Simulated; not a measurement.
# O4CaGeLi2, PBE: a self-consistent calculation at fixed positions

Program: an electronic-structure code (development build), plane waves with its own PAW datasets. The cell is strained, with displaced atoms. It was generated, and needn't be a real material.

## Input

Lengths are in Å, energies in eV and positions fractional. Keys for the starting density, mixing and convergence are left out.

```yaml
crystal:
  lattice:
    - [-2.57078, 2.512117, 3.394174]
    - [2.542939, -2.5878, 3.431467]
    - [2.535599, 2.552619, -3.453171]
  atoms:
    - { symbol: O, position: [0.365671, 0.387308, 0.442066] }
    - { symbol: O, position: [0.646887, 0.03349, 0.984507] }
    - { symbol: O, position: [0.960527, 0.991025, 0.583457] }
    - { symbol: O, position: [0.023136, 0.632279, 0.968657] }
    - { symbol: Ca, position: [0.487837, 0.524955, 0.006486] }
    - { symbol: Ge, position: [0.000601, 0.042022, 0.025792] }
    - { symbol: Li, position: [0.711418, 0.22523, 0.450639] }
    - { symbol: Li, position: [0.249328, 0.759382, 0.535611] }
kpoints:
  mp_grid: { grid: [5, 5, 5], shift: [0.0, 0.5, 0.0] }
magnetization:
  spin_polarized: false
scf:
  occupations: { method: fermi_dirac }
  lower_state_search: "off"
hamiltonian:
  pseudopotentials: { kind: paw }
  xc: pbe
basis:
  ecutwfc: 420
```

## Result

- Free energy: -8797.7517 eV per cell, -1099.7190 eV per atom (its zero depends on the PAW datasets)
- Energy extrapolated to zero smearing: -8797.7517 eV per cell
- Valence electrons: 54
- k-points at the start of the run: 63
- Spin: not polarised

Electrons near each atom are the smooth valence density's integral over a sphere (radii in Å: O 0.95, Ca 1.40, Ge 1.40, Li 1.40). The spheres may overlap, only waves up to 11 Å⁻¹ are summed, and the values aren't ionic charges.

| Atom | Electrons |
|---|---|
| O 1 | 5.76 |
| O 2 | 5.87 |
| O 3 | 5.66 |
| O 4 | 5.65 |
| Ca 5 | 8.54 |
| Ge 6 | 14.50 |
| Li 7 | 4.11 |
| Li 8 | 4.06 |

Long-wave Fourier components of the smooth valence density, as the integral over the cell of the density times exp(-iG·r), in electrons:

| h k l | d, Å | Re | Im |
|---|---|---|---|
| 0 1 -1 | 4.112 | 7.45 | 1.53 |
| 1 0 -1 | 4.091 | 6.33 | 2.30 |
| 0 1 0 | 4.057 | 6.98 | -2.05 |
| 1 0 0 | 4.023 | 7.12 | 0.15 |
| 1 -1 0 | 3.611 | 14.4 | 5.59 |
| 0 0 1 | 3.561 | 13.5 | 0.14 |
| 1 1 -1 | 3.412 | 3.55 | -0.81 |
| 1 -1 -1 | 2.539 | 2.68 | 4.29 |
| 1 -1 1 | 2.532 | 3.57 | 0.78 |
| 0 2 -1 | 2.493 | 13.2 | -15.7 |
| 1 1 -2 | 2.491 | 18.4 | 15.2 |
| 2 0 -1 | 2.467 | 15.4 | -9.78 |
| 1 1 0 | 2.437 | 16.0 | 9.75 |
| 1 -2 1 | 2.172 | -0.47 | 6.63 |

This state isn't known to be the ground state.
